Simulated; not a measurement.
# OH, r2SCAN0: a self-consistent calculation at fixed positions

Program: an electronic-structure code (development build), plane waves with its own PAW datasets. The system is an isolated atom, molecule or cluster in a periodic box.

## Input

Lengths are in Å, energies in eV and positions fractional. Keys for the starting density, mixing and convergence are left out.

```yaml
crystal:
  lattice:
    - [11.730331, 0.0, 0.0]
    - [0.0, 11.215227, 0.0]
    - [0.0, 0.0, 11.800694]
  atoms:
    - { symbol: O, position: [0.522674817, 0.497725982, 0.466303829], spin: 1.0 }
    - { symbol: H, position: [0.477325183, 0.502274018, 0.533696171] }
kpoints:
  mp_grid: { grid: [1, 1, 1], shift: [0, 0, 0] }
magnetization:
  spin_polarized: true
scf:
  occupations: { method: cold, width: 0.0515 }
hamiltonian:
  pseudopotentials: { kind: paw }
  xc: r2scan0
basis:
  ecutwfc: 500
```

## Result

- Free energy: -581.2270 eV per cell, -290.6135 eV per atom (its zero depends on the PAW datasets)
- Valence electrons: 7
- k-points at the start of the run: 1
- Spin: collinear
- Total spin moment of the cell: about 1.0 μB

Electrons near each atom are the smooth valence density's integral over a sphere (radii in Å: O 0.95, H 0.66). The spheres may overlap, only waves up to 11 Å⁻¹ are summed, and the values aren't ionic charges. The spin moments are the program's own, from other spheres that don't overlap.

| Atom | Electrons | Spin moment, μB |
|---|---|---|
| O 1 | 5.53 | 0.32 |
| H 2 | 1.08 | -0.01 |

Long-wave Fourier components of the smooth valence density, as its integral over the cell times exp(-iG·r), in electrons:

| h k l | d, Å | Re | Im |
|---|---|---|---|
| 0 0 1 | 11.801 | -6.67 | -1.17 |
| 1 0 0 | 11.730 | -6.75 | 0.79 |
| 0 1 0 | 11.215 | -6.82 | -0.08 |
| 1 0 1 | 8.319 | 6.61 | 0.38 |
| 1 0 -1 | 8.319 | 6.25 | -1.88 |
| 0 1 1 | 8.130 | 6.47 | 1.21 |
| 0 1 -1 | 8.130 | 6.54 | -1.07 |
| 1 1 0 | 8.106 | 6.56 | -0.69 |
| 1 -1 0 | 8.106 | 6.58 | -0.85 |
| 1 1 1 | 6.682 | -6.40 | -0.44 |
| 1 1 -1 | 6.682 | -6.12 | 1.76 |
| 1 -1 1 | 6.682 | -6.49 | -0.29 |
| 1 -1 -1 | 6.682 | -6.07 | 1.91 |
| 0 0 2 | 5.900 | 5.78 | 2.12 |

This state isn't known to be the ground state.
